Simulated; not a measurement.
# O2CoH, LDA with spin-orbit coupling: a self-consistent calculation at fixed positions

Program: an electronic-structure code (development build), plane waves with its own PAW datasets. The cell is a crystal's, with a point defect. It was generated, and needn't be a real material.

## Input

Lengths are in Å, energies in eV and positions fractional. Keys for the starting density, mixing and convergence are left out.

```yaml
crystal:
  lattice:
    - [2.855411, 0.069435, 0.003431]
    - [-1.367572, 2.374954, 0.033559]
    - [-1.402386, 0.831127, 4.408576]
  atoms:
    - { symbol: O, position: [0.00814, 0.00912, 0.012567] }
    - { symbol: O, position: [0.427312, 0.592205, 0.221032] }
    - { symbol: Co, position: [0.579631, 0.382317, 0.784061], spin: 3, spin_axis: [-0.29836, 0.17682, 0.93793] }
    - { symbol: H, position: [0.466193, 0.516689, 0.479122] }
kpoints:
  mp_grid: { grid: [7, 8, 4], shift: [0.5, 0.5, 0.0] }
magnetization:
  noncollinear: true
  spin_orbit: true
scf:
  occupations: { method: gaussian, width: 0.2346 }
hamiltonian:
  pseudopotentials: { kind: paw_fr }
  xc: lda
basis:
  ecutwfc: 420
```

## Result

- Free energy: -6180.5951 eV per cell, -1545.1488 eV per atom (its zero depends on the PAW datasets)
- Energy extrapolated to zero smearing: -6180.5583 eV per cell
- Valence electrons: 30
- k-points at the start of the run: 224
- Spin: spinor wavefunctions, with every site's spin moment under 0.01 μB

Electrons near each atom are the smooth valence density's integral over a sphere (radii in Å: O 0.95, Co 1.39, H 0.66). The spheres may overlap, only waves up to 11 Å⁻¹ are summed, and the values aren't ionic charges.

| Atom | Electrons |
|---|---|
| O 1 | 5.57 |
| O 2 | 5.54 |
| Co 3 | 17.45 |
| H 4 | 0.96 |

Long-wave Fourier components of the smooth valence density, as the integral over the cell of the density times exp(-iG·r), in electrons:

| h k l | d, Å | Re | Im |
|---|---|---|---|
| 0 0 1 | 4.397 | 8.31 | 8.58 |
| 1 0 0 | 2.472 | -10.0 | 3.50 |
| 1 -1 -1 | 2.369 | -8.97 | -3.16 |
| 0 1 0 | 2.356 | -7.95 | -5.58 |
| 1 0 -1 | 2.333 | 7.98 | 7.13 |
| 0 1 1 | 2.282 | 10.5 | -6.48 |
| 1 -1 0 | 2.248 | 8.93 | -6.93 |
| 0 0 2 | 2.199 | -8.88 | 2.76 |
| 1 0 1 | 2.013 | -4.80 | -5.19 |
| 1 -1 -2 | 1.954 | -5.55 | 5.57 |
| 0 1 -1 | 1.918 | -6.37 | 3.34 |
| 0 1 2 | 1.804 | 12.9 | 1.57 |
| 1 0 -2 | 1.804 | 13.4 | -0.17 |
| 1 -1 1 | 1.765 | 12.8 | -0.10 |

This state isn't known to be the ground state.
